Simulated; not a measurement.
# Dy4Co2Si3, PBE: a self-consistent calculation at fixed positions

Program: an electronic-structure code (development build), plane waves with its own PAW datasets. The cell is a crystal's, with a point defect. It was generated, and needn't be a real material.

## Input

Lengths are in Å, energies in eV and positions fractional. Keys for the starting density, mixing and convergence are left out.

```yaml
crystal:
  lattice:
    - [0.004078, 4.160699, 0.010353]
    - [5.075043, -2.075252, -0.102406]
    - [-0.232372, 2.058121, -8.623157]
  atoms:
    - { symbol: Dy, position: [0.054618, 0.703705, 0.68829] }
    - { symbol: Dy, position: [0.97848, 0.33237, 0.343654] }
    - { symbol: Co, position: [0.325425, 0.924706, 0.348049] }
    - { symbol: Co, position: [0.691896, 0.058321, 0.643375] }
    - { symbol: Si, position: [0.509982, 0.887522, 0.903768] }
    - { symbol: Si, position: [0.557209, 0.175948, 0.142647] }
    - { symbol: Si, position: [0.620882, 0.725497, 0.43112] }
    - { symbol: Dy, position: [0.171447, 0.303552, 0.886615] }
    - { symbol: Dy, position: [0.745454, 0.74825, 0.119837] }
kpoints:
  mp_grid: { grid: [5, 4, 2], shift: [0.0, 0.5, 0.0] }
magnetization:
  spin_polarized: false
scf:
  occupations: { method: fermi_dirac }
  lower_state_search: "off"
hamiltonian:
  pseudopotentials: { kind: paw }
  xc: pbe
basis:
  ecutwfc: 420
```

## Result

- Free energy: -54569.8104 eV per cell, -6063.3123 eV per atom (its zero depends on the PAW datasets)
- Energy extrapolated to zero smearing: -54568.3322 eV per cell
- Valence electrons: 126
- k-points at the start of the run: 20
- Spin: not polarised

Electrons near each atom are the smooth valence density's integral over a sphere (radii in Å: Dy 1.40, Co 1.39, Si 1.40). The spheres may overlap, only waves up to 11 Å⁻¹ are summed, and the values aren't ionic charges.

| Atom | Electrons |
|---|---|
| Dy 1 | 18.04 |
| Dy 2 | 18.02 |
| Co 3 | 16.95 |
| Co 4 | 16.57 |
| Si 5 | 3.56 |
| Si 6 | 3.68 |
| Si 7 | 3.58 |
| Dy 8 | 17.97 |
| Dy 9 | 18.13 |

Long-wave Fourier components of the smooth valence density, as its integral over the cell times exp(-iG·r), in electrons:

| h k l | d, Å | Re | Im |
|---|---|---|---|
| 0 0 1 | 8.631 | -7.38 | -1.57 |
| 0 1 0 | 5.078 | 12.0 | 5.89 |
| 0 1 -1 | 4.392 | -14.9 | -0.04 |
| 0 1 1 | 4.361 | -8.45 | -1.04 |
| 0 0 2 | 4.316 | -20.3 | 4.49 |
| 1 0 0 | 3.766 | 18.3 | 1.51 |
| 1 -1 0 | 3.757 | -14.9 | 14.3 |
| 1 -1 1 | 3.754 | 33.0 | 1.45 |
| 1 0 1 | 3.754 | 2.41 | 7.87 |
| 0 1 -2 | 3.301 | -34.6 | 3.29 |
| 0 1 2 | 3.276 | 30.2 | -13.5 |
| 1 0 -1 | 3.213 | -6.13 | -6.53 |
| 1 -1 -1 | 3.201 | 35.3 | 5.81 |
| 1 -1 2 | 3.196 | 4.66 | -0.61 |

This state isn't known to be the ground state.
